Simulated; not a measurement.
# Sb2Mn2Eu, PBE: a self-consistent calculation at fixed positions

Program: an electronic-structure code (development build), plane waves with its own PAW datasets. The cell is strained, with displaced atoms. It was generated, and needn't be a real material.

## Input

Lengths are in Å, energies in eV and positions fractional. Keys for the starting density, mixing and convergence are left out.

```yaml
crystal:
  lattice:
    - [4.414865, 0.074028, -0.042452]
    - [-2.143322, 3.743596, 0.102181]
    - [-0.071155, 0.156685, 7.426504]
  atoms:
    - { symbol: Sb, position: [0.345093, 0.653833, 0.250612] }
    - { symbol: Sb, position: [0.732384, 0.386334, 0.739911] }
    - { symbol: Mn, position: [0.275163, 0.640673, 0.594451] }
    - { symbol: Mn, position: [0.59805, 0.308205, 0.367509] }
    - { symbol: Eu, position: [0.993538, 0.013199, 0.002478] }
kpoints:
  mp_grid: { grid: [5, 5, 3], shift: [0.5, 0.5, 0.5] }
magnetization:
  spin_polarized: true
scf:
  occupations: { method: gaussian, width: 0.0199 }
hamiltonian:
  pseudopotentials: { kind: paw }
  xc: pbe
basis:
  ecutwfc: 420
```

## Result

- Free energy: -29533.4762 eV per cell, -5906.6952 eV per atom (its zero depends on the PAW datasets)
- Energy extrapolated to zero smearing: -29533.4759 eV per cell
- Valence electrons: 77
- k-points at the start of the run: 38
- Spin: collinear
- Total spin moment of the cell: about 7.0 μB

Electrons near each atom are the smooth valence density's integral over a sphere (radii in Å: Sb 1.40, Mn 1.40, Eu 1.40). The spheres may overlap, only waves up to 11 Å⁻¹ are summed, and the values aren't ionic charges. The spin moments are the program's own, from other spheres that don't overlap.

| Atom | Electrons | Spin moment, μB |
|---|---|---|
| Sb 1 | 13.47 | -0.01 |
| Sb 2 | 13.37 | -0.02 |
| Mn 3 | 14.27 | 3.50 |
| Mn 4 | 14.26 | -3.49 |
| Eu 5 | 14.85 | 6.71 |

Long-wave Fourier components of the smooth valence density, as its integral over the cell times exp(-iG·r), in electrons:

| h k l | d, Å | Re | Im |
|---|---|---|---|
| 0 0 1 | 7.420 | -6.75 | -2.79 |
| 1 0 0 | 3.868 | -6.95 | -2.55 |
| 0 1 0 | 3.776 | -14.1 | -1.07 |
| 1 -1 0 | 3.754 | -8.93 | -0.01 |
| 0 0 2 | 3.710 | -6.11 | -0.81 |
| 1 0 1 | 3.436 | 11.3 | 14.8 |
| 0 1 1 | 3.426 | 21.8 | -3.68 |
| 1 0 -1 | 3.424 | 25.5 | -5.46 |
| 1 -1 -1 | 3.403 | 14.3 | 6.46 |
| 0 1 -1 | 3.309 | 17.4 | 2.29 |
| 1 -1 1 | 3.299 | 23.0 | -2.13 |
| 0 1 2 | 2.705 | 32.7 | 4.26 |
| 1 -1 -2 | 2.691 | -1.11 | -0.13 |
| 1 0 2 | 2.683 | 1.08 | -11.7 |

This state isn't known to be the ground state.
